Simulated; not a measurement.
# SeBi2O2NdB6, a composed functional: a self-consistent calculation at fixed positions

Program: an electronic-structure code (development build), plane waves with its own PAW datasets. The cell is a stack of two films. It was generated, and needn't be a real material.

## Input

Lengths are in Å, energies in eV and positions fractional. Keys for the starting density, mixing and convergence are left out.

```yaml
crystal:
  lattice:
    - [4.029636, 0.024959, -0.008993]
    - [-0.024959, -3.963243, 0.175915]
    - [-0.024596, -0.481121, 10.983193]
  atoms:
    - { symbol: Se, position: [0.857266, 0.950817, 0.073644] }
    - { symbol: Bi, position: [0.402935, 0.473639, 0.217907] }
    - { symbol: Bi, position: [0.885308, 0.947305, 0.45443] }
    - { symbol: O, position: [0.862173, 0.438874, 0.077779] }
    - { symbol: O, position: [0.401274, 0.924998, 0.072011] }
    - { symbol: Nd, position: [0.445766, 0.179911, 0.694965] }
    - { symbol: B, position: [0.956322, 0.943899, 0.89576] }
    - { symbol: B, position: [0.968378, 0.351797, 0.908538] }
    - { symbol: B, position: [0.939762, 0.659803, 0.774491] }
    - { symbol: B, position: [0.938786, 0.70287, 0.629928] }
    - { symbol: B, position: [0.651839, 0.681104, 0.918204] }
    - { symbol: B, position: [0.246521, 0.659085, 0.920349] }
kpoints:
  mp_grid: { grid: [5, 5, 2], shift: [0.0, 0.0, 0.5] }
magnetization:
  spin_polarized: false
scf:
  occupations: { method: fermi_dirac }
  lower_state_search: "off"
hamiltonian:
  pseudopotentials: { kind: paw }
  xc: { exchange: { rpw86: 0.16, slater: 0.84 }, correlation: lyp }
basis:
  ecutwfc: 420
```

## Result

- Free energy: -38571.3430 eV per cell, -3214.2786 eV per atom (its zero depends on the PAW datasets)
- Energy extrapolated to zero smearing: -38571.0232 eV per cell
- Valence electrons: 90
- k-points at the start of the run: 25
- Spin: not polarised

Electrons near each atom are the smooth valence density's integral over a sphere (radii in Å: Se 1.40, Bi 1.40, O 0.95, Nd 1.40, B 1.15). The spheres may overlap, only waves up to 11 Å⁻¹ are summed, and the values aren't ionic charges.

| Atom | Electrons |
|---|---|
| Se 1 | 15.87 |
| Bi 2 | 12.70 |
| Bi 3 | 12.94 |
| O 4 | 5.68 |
| O 5 | 5.68 |
| Nd 6 | 11.46 |
| B 7 | 3.86 |
| B 8 | 3.43 |
| B 9 | 3.23 |
| B 10 | 3.04 |
| B 11 | 3.39 |
| B 12 | 3.45 |

Long-wave Fourier components of the smooth valence density, as its integral over the cell times exp(-iG·r), in electrons:

| h k l | d, Å | Re | Im |
|---|---|---|---|
| 0 0 1 | 10.951 | 17.1 | -6.83 |
| 0 0 2 | 5.476 | 7.26 | -17.9 |
| 1 0 0 | 4.029 | 4.49 | 10.6 |
| 0 1 0 | 3.951 | 12.3 | 4.02 |
| 0 1 1 | 3.826 | 1.63 | 7.32 |
| 1 0 -1 | 3.786 | -1.10 | 3.07 |
| 1 0 1 | 3.777 | 3.38 | 2.44 |
| 0 0 3 | 3.650 | -1.07 | -18.0 |
| 0 1 -1 | 3.617 | -6.29 | 0.66 |
| 0 1 2 | 3.347 | 15.2 | 7.97 |
| 1 0 -2 | 3.251 | 18.3 | 9.51 |
| 1 0 2 | 3.240 | 20.9 | 22.3 |
| 0 1 -2 | 3.078 | 21.4 | 13.1 |
| 1 -1 0 | 2.839 | 14.1 | 2.32 |

This state isn't known to be the ground state.
